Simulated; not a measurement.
# As4KBrO6, r2SCAN: a self-consistent calculation at fixed positions

Program: an electronic-structure code (development build), plane waves with its own PAW datasets. The cell is a known structure type with other elements put in, at an estimated volume, with no exact symmetry. It was generated, and needn't be a real material.

## Input

Lengths are in Å, energies in eV and positions fractional. Keys for the starting density, mixing and convergence are left out.

```yaml
crystal:
  lattice:
    - [5.29296118, 0.0135068, 0.05502261]
    - [-2.6347833, 4.50273049, 0.02211993]
    - [0.09316548, 0.09703763, 8.94570743]
  atoms:
    - { symbol: As, position: [0.314395, 0.683623, 0.279492] }
    - { symbol: As, position: [0.656578, 0.331978, 0.293063] }
    - { symbol: As, position: [0.31045, 0.639133, 0.70017] }
    - { symbol: As, position: [0.648552, 0.378948, 0.715219] }
    - { symbol: K, position: [0.967531, 0.961261, 0.976949] }
    - { symbol: Br, position: [0.997865, 0.016814, 0.508309] }
    - { symbol: O, position: [0.513199, 0.482071, 0.184294] }
    - { symbol: O, position: [0.975167, 0.502383, 0.191271] }
    - { symbol: O, position: [0.468776, 0.986405, 0.190252] }
    - { symbol: O, position: [0.511347, 0.506962, 0.804828] }
    - { symbol: O, position: [0.509952, 0.039462, 0.808119] }
    - { symbol: O, position: [0.997066, 0.476628, 0.803503] }
kpoints:
  mp_grid: { grid: [4, 4, 2], shift: [0.0, 0.5, 0.0] }
magnetization:
  spin_polarized: false
scf:
  occupations: { method: fermi_dirac, width: 0.1285 }
  lower_state_search: "off"
hamiltonian:
  pseudopotentials: { kind: paw }
  xc: r2scan
basis:
  ecutwfc: 500
```

## Result

- Free energy: -27201.5216 eV per cell, -2266.7935 eV per atom (its zero depends on the PAW datasets)
- Energy extrapolated to zero smearing: -27201.5216 eV per cell
- Valence electrons: 112
- k-points at the start of the run: 16
- Spin: not polarised

Electrons near each atom are the smooth valence density's integral over a sphere (radii in Å: As 1.40, K 1.40, Br 1.40, O 0.95). The spheres may overlap, only waves up to 11 Å⁻¹ are summed, and the values aren't ionic charges.

| Atom | Electrons |
|---|---|
| As 1 | 15.69 |
| As 2 | 15.76 |
| As 3 | 14.97 |
| As 4 | 16.77 |
| K 5 | 7.79 |
| Br 6 | 6.07 |
| O 7 | 5.86 |
| O 8 | 5.93 |
| O 9 | 6.04 |
| O 10 | 6.30 |
| O 11 | 5.78 |
| O 12 | 5.89 |

Long-wave Fourier components of the smooth valence density, as its integral over the cell times exp(-iG·r), in electrons:

| h k l | d, Å | Re | Im |
|---|---|---|---|
| 0 0 1 | 8.943 | 0.41 | 1.50 |
| 1 0 0 | 4.574 | -22.5 | -0.01 |
| 1 -1 0 | 4.555 | -20.1 | -6.04 |
| 0 1 0 | 4.509 | -26.8 | 0.53 |
| 0 0 2 | 4.471 | -54.0 | -1.06 |
| 1 0 1 | 4.121 | 2.36 | 3.07 |
| 1 -1 1 | 4.070 | 1.41 | 6.01 |
| 0 1 1 | 4.062 | 6.17 | -3.10 |
| 1 -1 -1 | 4.047 | 5.23 | -8.61 |
| 1 0 -1 | 4.025 | 4.05 | 1.36 |
| 0 1 -1 | 3.991 | 3.14 | 5.14 |
| 1 0 2 | 3.245 | 28.6 | 3.99 |
| 0 1 2 | 3.210 | 38.7 | 5.79 |
| 1 -1 2 | 3.202 | 32.5 | 4.14 |

This state isn't known to be the ground state.
